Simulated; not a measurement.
# LuKS2Bi2O2Ag2, PBE: a self-consistent calculation at fixed positions

Program: an electronic-structure code (development build), plane waves with its own PAW datasets. The cell is a stack of two films. It was generated, and needn't be a real material.

## Input

Lengths are in Å, energies in eV and positions fractional. Keys for the starting density, mixing and convergence are left out.

```yaml
crystal:
  lattice:
    - [3.915491, -0.005703, -0.006733]
    - [-0.010912, 7.516169, -0.000112]
    - [-0.013562, -0.000118, 7.862462]
  atoms:
    - { symbol: Lu, position: [0.576786, 0.697471, 0.33862] }
    - { symbol: K, position: [0.095706, 0.204754, 0.349753] }
    - { symbol: S, position: [0.090649, 0.847133, 0.134844] }
    - { symbol: S, position: [0.5772, 0.433939, 0.113325] }
    - { symbol: Bi, position: [0.399714, 0.883126, 0.609742] }
    - { symbol: Bi, position: [0.893432, 0.550439, 0.834891] }
    - { symbol: O, position: [0.907425, 0.718499, 0.603373] }
    - { symbol: O, position: [0.402003, 0.708171, 0.844057] }
    - { symbol: Ag, position: [0.387038, 0.36933, 0.61433] }
    - { symbol: Ag, position: [0.900445, 0.055824, 0.839118] }
kpoints:
  mp_grid: { grid: [5, 3, 3], shift: [0.5, 0.0, 0.0] }
magnetization:
  spin_polarized: false
scf:
  occupations: { method: fermi_dirac, width: 0.0146 }
  lower_state_search: "off"
hamiltonian:
  pseudopotentials: { kind: paw }
  xc: pbe
basis:
  ecutwfc: 420
```

## Result

- Free energy: -59182.1781 eV per cell, -5918.2178 eV per atom (its zero depends on the PAW datasets)
- Energy extrapolated to zero smearing: -59182.1772 eV per cell
- Valence electrons: 126
- k-points at the start of the run: 23
- Spin: not polarised

Electrons near each atom are the smooth valence density's integral over a sphere (radii in Å: Lu 1.40, K 1.40, S 1.32, Bi 1.40, O 0.95, Ag 1.40). The spheres may overlap, only waves up to 11 Å⁻¹ are summed, and the values aren't ionic charges.

| Atom | Electrons |
|---|---|
| Lu 1 | 22.91 |
| K 2 | 7.91 |
| S 3 | 5.22 |
| S 4 | 5.29 |
| Bi 5 | 12.93 |
| Bi 6 | 12.75 |
| O 7 | 5.64 |
| O 8 | 5.57 |
| Ag 9 | 18.02 |
| Ag 10 | 17.87 |

Long-wave Fourier components of the smooth valence density, as its integral over the cell times exp(-iG·r), in electrons:

| h k l | d, Å | Re | Im |
|---|---|---|---|
| 0 0 1 | 7.862 | -18.1 | 21.2 |
| 0 1 0 | 7.516 | -7.93 | 21.6 |
| 0 1 -1 | 5.433 | -5.06 | -10.1 |
| 0 1 1 | 5.433 | 15.7 | -0.16 |
| 0 0 2 | 3.931 | -18.5 | 12.8 |
| 1 0 0 | 3.916 | -11.9 | 4.41 |
| 0 2 0 | 3.758 | -9.15 | -4.14 |
| 1 0 -1 | 3.510 | 20.6 | -1.41 |
| 1 0 1 | 3.500 | 26.0 | 25.0 |
| 0 1 -2 | 3.484 | 11.4 | -10.5 |
| 0 1 2 | 3.483 | -11.3 | -2.32 |
| 1 -1 0 | 3.477 | 27.8 | 13.9 |
| 1 1 0 | 3.468 | 5.72 | -16.8 |
| 0 2 -1 | 3.391 | 29.3 | -37.3 |

This state isn't known to be the ground state.
